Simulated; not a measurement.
# As2Li6, PBE: a self-consistent calculation at fixed positions

Program: an electronic-structure code (development build), plane waves with its own PAW datasets. The cell is a crystal's, with a point defect. It was generated, and needn't be a real material.

## Input

Lengths are in Å, energies in eV and positions fractional. Keys for the starting density, mixing and convergence are left out.

```yaml
crystal:
  lattice:
    - [2.199778, 3.845124, 0.025105]
    - [-2.2195, 3.85651, -0.007892]
    - [0.058742, 0.017692, 7.830282]
  atoms:
    - { symbol: As, position: [0.346822, 0.305184, 0.246264] }
    - { symbol: Li, position: [0.661603, 0.701297, 0.7678] }
    - { symbol: Li, position: [0.01003, 0.998035, 0.246456] }
    - { symbol: Li, position: [0.986708, 0.012369, 0.710944] }
    - { symbol: Li, position: [0.328171, 0.402408, 0.580689] }
    - { symbol: Li, position: [0.636605, 0.681001, 0.098529] }
    - { symbol: Li, position: [0.321974, 0.320503, 0.895032] }
    - { symbol: As, position: [0.671483, 0.710441, 0.402577] }
kpoints:
  mp_grid: { grid: [5, 5, 3], shift: [0.0, 0.0, 0.5] }
magnetization:
  spin_polarized: false
scf:
  occupations: { method: fermi_dirac }
  lower_state_search: "off"
hamiltonian:
  pseudopotentials: { kind: paw }
  xc: pbe
basis:
  ecutwfc: 420
```

## Result

- Free energy: -10941.3520 eV per cell, -1367.6690 eV per atom (its zero depends on the PAW datasets)
- Energy extrapolated to zero smearing: -10941.3040 eV per cell
- Valence electrons: 48
- k-points at the start of the run: 38
- Spin: not polarised

Electrons near each atom are the smooth valence density's integral over a sphere (radii in Å: As 1.40, Li 1.40). The spheres may overlap, only waves up to 11 Å⁻¹ are summed, and the values aren't ionic charges.

| Atom | Electrons |
|---|---|
| As 1 | 14.07 |
| Li 2 | 2.70 |
| Li 3 | 2.90 |
| Li 4 | 2.60 |
| Li 5 | 2.74 |
| Li 6 | 2.83 |
| Li 7 | 2.67 |
| As 8 | 13.94 |

Long-wave Fourier components of the smooth valence density, as its integral over the cell times exp(-iG·r), in electrons:

| h k l | d, Å | Re | Im |
|---|---|---|---|
| 0 0 1 | 7.830 | -9.44 | -18.0 |
| 0 0 2 | 3.915 | -11.5 | 8.02 |
| 1 1 0 | 3.851 | -14.8 | 1.81 |
| 0 1 0 | 3.841 | -6.70 | 0.95 |
| 1 0 0 | 3.824 | -12.3 | 0.31 |
| 0 1 -1 | 3.463 | 4.96 | -11.4 |
| 1 1 1 | 3.462 | 7.53 | 13.3 |
| 1 0 1 | 3.457 | 0.08 | 1.28 |
| 1 1 -1 | 3.449 | 1.40 | -5.11 |
| 0 1 1 | 3.434 | -1.48 | -3.93 |
| 1 0 -1 | 3.416 | 5.18 | -14.4 |
| 0 1 -2 | 2.757 | 5.86 | 12.0 |
| 1 0 2 | 2.757 | -6.42 | 4.39 |
| 1 1 2 | 2.752 | 5.55 | -15.2 |

This state isn't known to be the ground state.
